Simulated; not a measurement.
# Eu2Sn2Ho2, PBE: a self-consistent calculation at fixed positions

Program: an electronic-structure code (development build), plane waves with its own PAW datasets. The cell is a known structure type with other elements put in, at an estimated volume. It was generated, and needn't be a real material.

## Input

Lengths are in Å, energies in eV and positions fractional. Keys for the starting density, mixing and convergence are left out.

```yaml
crystal:
  lattice:
    - [4.32765614, 0.0, 0.0]
    - [0.0, 4.32765614, 0.0]
    - [0.0, 0.0, 8.84551701]
  atoms:
    - { symbol: Eu, position: [0.25, 0.25, 0.6713] }
    - { symbol: Eu, position: [0.75, 0.75, 0.3287] }
    - { symbol: Sn, position: [0.25, 0.25, 0.052] }
    - { symbol: Sn, position: [0.75, 0.75, 0.948] }
    - { symbol: Ho, position: [0.25, 0.25, 0.3365] }
    - { symbol: Ho, position: [0.75, 0.75, 0.6635] }
kpoints:
  mp_grid: { grid: [4, 4, 2], shift: [0.5, 0.5, 0.0] }
magnetization:
  spin_polarized: true
scf:
  occupations: { method: fermi_dirac }
hamiltonian:
  pseudopotentials: { kind: paw }
  xc: pbe
basis:
  ecutwfc: 420
```

## Result

- Free energy: -52215.7701 eV per cell, -8702.6284 eV per atom (its zero depends on the PAW datasets)
- Energy extrapolated to zero smearing: -52215.5601 eV per cell
- Valence electrons: 104
- k-points at the start of the run: 16 (the crystal's symmetry wasn't imposed)
- Spin: collinear
- Total spin moment of the cell: about 0.0 μB

Electrons near each atom are the smooth valence density's integral over a sphere (radii in Å: Eu 1.40, Sn 1.40, Ho 1.40). The spheres may overlap, only waves up to 11 Å⁻¹ are summed, and the values aren't ionic charges. The spin moments are the program's own, from other spheres that don't overlap.

| Atom | Electrons | Spin moment, μB |
|---|---|---|
| Eu 1 | 15.00 | 6.81 |
| Eu 2 | 15.00 | -6.81 |
| Sn 3 | 12.34 | 0.01 |
| Sn 4 | 12.34 | -0.01 |
| Ho 5 | 19.26 | -3.51 |
| Ho 6 | 19.26 | 3.51 |

Long-wave Fourier components of the smooth valence density, as its integral over the cell times exp(-iG·r), in electrons:

| h k l | d, Å | Re | Im |
|---|---|---|---|
| 0 0 1 | 8.845 | -10.7 | 0.00 |
| 0 0 2 | 4.423 | -12.5 | 0.00 |
| 0 1 1 | 3.887 | -12.6 | 0.00 |
| 0 1 -1 | 3.887 | 12.6 | 0.00 |
| 1 0 1 | 3.887 | -12.6 | 0.00 |
| 1 0 -1 | 3.887 | 12.6 | 0.00 |
| 0 1 2 | 3.093 | -2.38 | 0.00 |
| 0 1 -2 | 3.093 | 2.38 | 0.00 |
| 1 0 2 | 3.093 | -2.40 | 0.00 |
| 1 0 -2 | 3.093 | 2.40 | 0.00 |
| 1 1 0 | 3.060 | -63.5 | 0.00 |
| 1 -1 0 | 3.060 | 63.5 | 0.00 |
| 0 0 3 | 2.949 | 54.1 | 0.00 |
| 1 1 1 | 2.892 | 7.49 | 0.00 |

This state isn't known to be the ground state. An open f shell has many self-consistent states, and a run often ends in a higher one.
